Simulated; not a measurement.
# S4CoMo2, LDA +U: a self-consistent calculation at fixed positions

Program: an electronic-structure code (development build), plane waves with its own PAW datasets. The cell is a crystal's, with a point defect. It was generated, and needn't be a real material. It carries a charge of -1 e.

## Input

Lengths are in Å, energies in eV and positions fractional. Keys for the starting density, mixing and convergence are left out.

```yaml
crystal:
  lattice:
    - [-0.007832, 3.213784, -0.047582]
    - [3.665372, -1.690676, 5.155796]
    - [2.856552, 0.068141, -5.154455]
  atoms:
    - { symbol: S, position: [0.98543, 0.98032, 0.983016] }
    - { symbol: S, position: [0.339354, 0.723235, 0.020955] }
    - { symbol: Co, position: [0.629167, 0.272039, 0.978791], spin: 3, spin_axis: [0.4847, 0.01156, -0.87461] }
    - { symbol: S, position: [0.099272, 0.210757, 0.442112] }
    - { symbol: S, position: [0.903435, 0.779406, 0.548464] }
    - { symbol: Mo, position: [0.235339, 0.50769, 0.306165], spin: -2, spin_axis: [0.4847, 0.01156, -0.87461] }
    - { symbol: Mo, position: [0.764869, 0.472939, 0.677777], spin: 2, spin_axis: [0.4847, 0.01156, -0.87461] }
kpoints:
  mp_grid: { grid: [6, 3, 4], shift: [0.5, 0.5, 0.0] }
magnetization:
  noncollinear: true
  spin_orbit: false
scf:
  occupations: { method: fermi_dirac }
hamiltonian:
  pseudopotentials: { kind: paw }
  xc: lda
  hubbard:
    projectors: all-electron-ortho-atomic
    sites:
      - { species: Co, l: d, u: 5.95, j: 0.56 }
      - { species: Mo, l: d, u: 1.41, j: 0.93 }
total_charge: -1
basis:
  ecutwfc: 420
```

## Result

- Free energy: -18209.1676 eV per cell, -2601.3097 eV per atom (its zero depends on the PAW datasets)
- Energy extrapolated to zero smearing: -18209.1147 eV per cell
- Valence electrons: 70
- k-points at the start of the run: 72
- Spin: spinor wavefunctions
- Total spin moment of the cell: about (0.9, 0.0, -1.6) μB

Electrons near each atom are the smooth valence density's integral over a sphere (radii in Å: S 1.32, Co 1.39, Mo 1.40). The spheres may overlap, only waves up to 11 Å⁻¹ are summed, and the values aren't ionic charges. The spin moments are the program's own, under a smooth weight round each atom that overlaps its neighbours', so an atom can show some of a neighbour's spin and they needn't add up to the total.

| Atom | Electrons | Spin moment (x, y, z), μB |
|---|---|---|
| S 1 | 5.62 | -0.02, 0.00, 0.03 |
| S 2 | 5.60 | -0.01, 0.00, 0.02 |
| Co 3 | 16.81 | 0.83, 0.02, -1.50 |
| S 4 | 5.82 | 0.00, 0.00, 0.00 |
| S 5 | 5.78 | 0.00, 0.00, 0.00 |
| Mo 6 | 13.24 | 0.01, 0.00, -0.02 |
| Mo 7 | 13.27 | 0.00, 0.00, 0.00 |

Eigenvalues of the Hubbard occupation matrices (spin and orbital together):

- Co 3 3d: 0.08 0.11 0.91 0.92 0.94 0.95 0.96 0.97 0.98 0.99
- Mo 6 4d: 0.48 0.49 0.56 0.56 0.57 0.58 0.59 0.59 0.61 0.62
- Mo 7 4d: 0.47 0.47 0.50 0.50 0.58 0.58 0.60 0.60 0.63 0.64

Long-wave Fourier components of the smooth valence density, as the integral over the cell of the density times exp(-iG·r), in electrons:

| h k l | d, Å | Re | Im |
|---|---|---|---|
| 0 1 0 | 5.689 | -19.4 | -11.4 |
| 0 0 1 | 5.319 | 6.62 | 1.16 |
| 0 1 -1 | 5.143 | 6.66 | -10.2 |
| 0 1 1 | 3.250 | 7.83 | -8.76 |
| 0 2 -1 | 3.130 | -9.00 | 4.19 |
| 1 -1 0 | 3.107 | -6.52 | -8.27 |
| 1 0 0 | 3.077 | -1.63 | 7.20 |
| 0 1 -2 | 2.943 | 5.94 | -9.89 |
| 1 -1 1 | 2.849 | 6.54 | -8.70 |
| 0 2 0 | 2.845 | -1.79 | 4.61 |
| 1 0 -1 | 2.792 | 4.02 | 7.15 |
| 0 0 2 | 2.659 | 9.57 | 2.25 |
| 0 2 -2 | 2.571 | -24.0 | 4.65 |
| 1 0 1 | 2.551 | -24.1 | 5.54 |

This state isn't known to be the ground state.
